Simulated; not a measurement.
# Sc6Ir2C8, r2SCAN +U: a self-consistent calculation at fixed positions

Program: an electronic-structure code (development build), plane waves with its own PAW datasets. The cell is a known structure type with other elements put in, at an estimated volume. It was generated, and needn't be a real material.

## Input

Lengths are in Å, energies in eV and positions fractional. Keys for the starting density, mixing and convergence are left out.

```yaml
crystal:
  lattice:
    - [0.0, 4.488242, 0.0]
    - [6.410631, -2.244121, 0.0]
    - [1.714991, 0.0, -6.404928]
  atoms:
    - { symbol: Sc, position: [0.5, 0.0, 0.0] }
    - { symbol: Sc, position: [0.5, 0.0, 0.5] }
    - { symbol: Sc, position: [0.18917, 0.37834, 0.9095] }
    - { symbol: Sc, position: [0.81083, 0.62166, 0.0905] }
    - { symbol: Sc, position: [0.19093, 0.38186, 0.4083] }
    - { symbol: Sc, position: [0.80907, 0.61814, 0.5917] }
    - { symbol: Ir, position: [0.99973, 0.99946, 0.73824] }
    - { symbol: Ir, position: [0.00027, 0.00054, 0.26176] }
    - { symbol: C, position: [0.7887, 0.2574, 0.685] }
    - { symbol: C, position: [0.5313, 0.7426, 0.315] }
    - { symbol: C, position: [0.2113, 0.7426, 0.315] }
    - { symbol: C, position: [0.4687, 0.2574, 0.685] }
    - { symbol: C, position: [0.5289, 0.7404, 0.815] }
    - { symbol: C, position: [0.7885, 0.2596, 0.185] }
    - { symbol: C, position: [0.4711, 0.2596, 0.185] }
    - { symbol: C, position: [0.2115, 0.7404, 0.815] }
kpoints:
  mp_grid: { grid: [4, 3, 3], shift: [0.0, 0.0, 0.0] }
magnetization:
  spin_polarized: false
scf:
  occupations: { method: fermi_dirac }
  lower_state_search: "off"
hamiltonian:
  pseudopotentials: { kind: paw }
  xc: r2scan
  hubbard:
    projectors: all-electron-ortho-atomic
    sites: [{ species: Ir, l: d, u_eff: 1.95 }]
total_charge: 1
basis:
  ecutwfc: 500
```

## Result

- Free energy: -38776.0911 eV per cell, -2423.5057 eV per atom (its zero depends on the PAW datasets)
- Energy extrapolated to zero smearing: -38776.0262 eV per cell
- Valence electrons: 131
- k-points at the start of the run: 19
- Spin: not polarised

Electrons near each atom are the smooth valence density's integral over a sphere (radii in Å: Sc 1.40, Ir 1.40, C 1.06). The spheres may overlap, only waves up to 11 Å⁻¹ are summed, and the values aren't ionic charges.

| Atom | Electrons |
|---|---|
| Sc 1 | 9.85 |
| Sc 2 | 9.93 |
| Sc 3 | 9.76 |
| Sc 4 | 9.76 |
| Sc 5 | 9.79 |
| Sc 6 | 9.79 |
| Ir 7 | 16.29 |
| Ir 8 | 16.29 |
| C 9 | 4.14 |
| C 10 | 4.14 |
| C 11 | 4.14 |
| C 12 | 4.14 |
| C 13 | 4.15 |
| C 14 | 4.15 |
| C 15 | 4.15 |
| C 16 | 4.15 |

Eigenvalues of the Hubbard occupation matrices (for one spin):

- Ir 7 5d: 0.56 0.78 0.83 0.85 0.89
- Ir 8 5d: 0.56 0.78 0.83 0.85 0.89

Long-wave Fourier components of the smooth valence density, as its integral over the cell times exp(-iG·r), in electrons:

| h k l | d, Å | Re | Im |
|---|---|---|---|
| 0 0 1 | 6.405 | -2.13 | 0.00 |
| 0 1 0 | 6.192 | 19.6 | 0.00 |
| 0 1 1 | 5.170 | -1.98 | 0.00 |
| 1 0 0 | 4.220 | 12.6 | 0.00 |
| 1 -1 0 | 4.220 | 12.6 | 0.00 |
| 0 1 -1 | 3.969 | -1.76 | 0.00 |
| 1 0 1 | 3.676 | -1.69 | 0.00 |
| 1 -1 -1 | 3.676 | -1.69 | 0.00 |
| 1 0 -1 | 3.389 | -1.42 | 0.00 |
| 1 -1 1 | 3.389 | -1.42 | 0.00 |
| 0 1 2 | 3.203 | -12.9 | 0.00 |
| 0 0 2 | 3.203 | -10.2 | 0.00 |
| 0 2 1 | 3.122 | -1.84 | 0.00 |
| 0 2 0 | 3.096 | 16.1 | 0.00 |

This state isn't known to be the ground state.
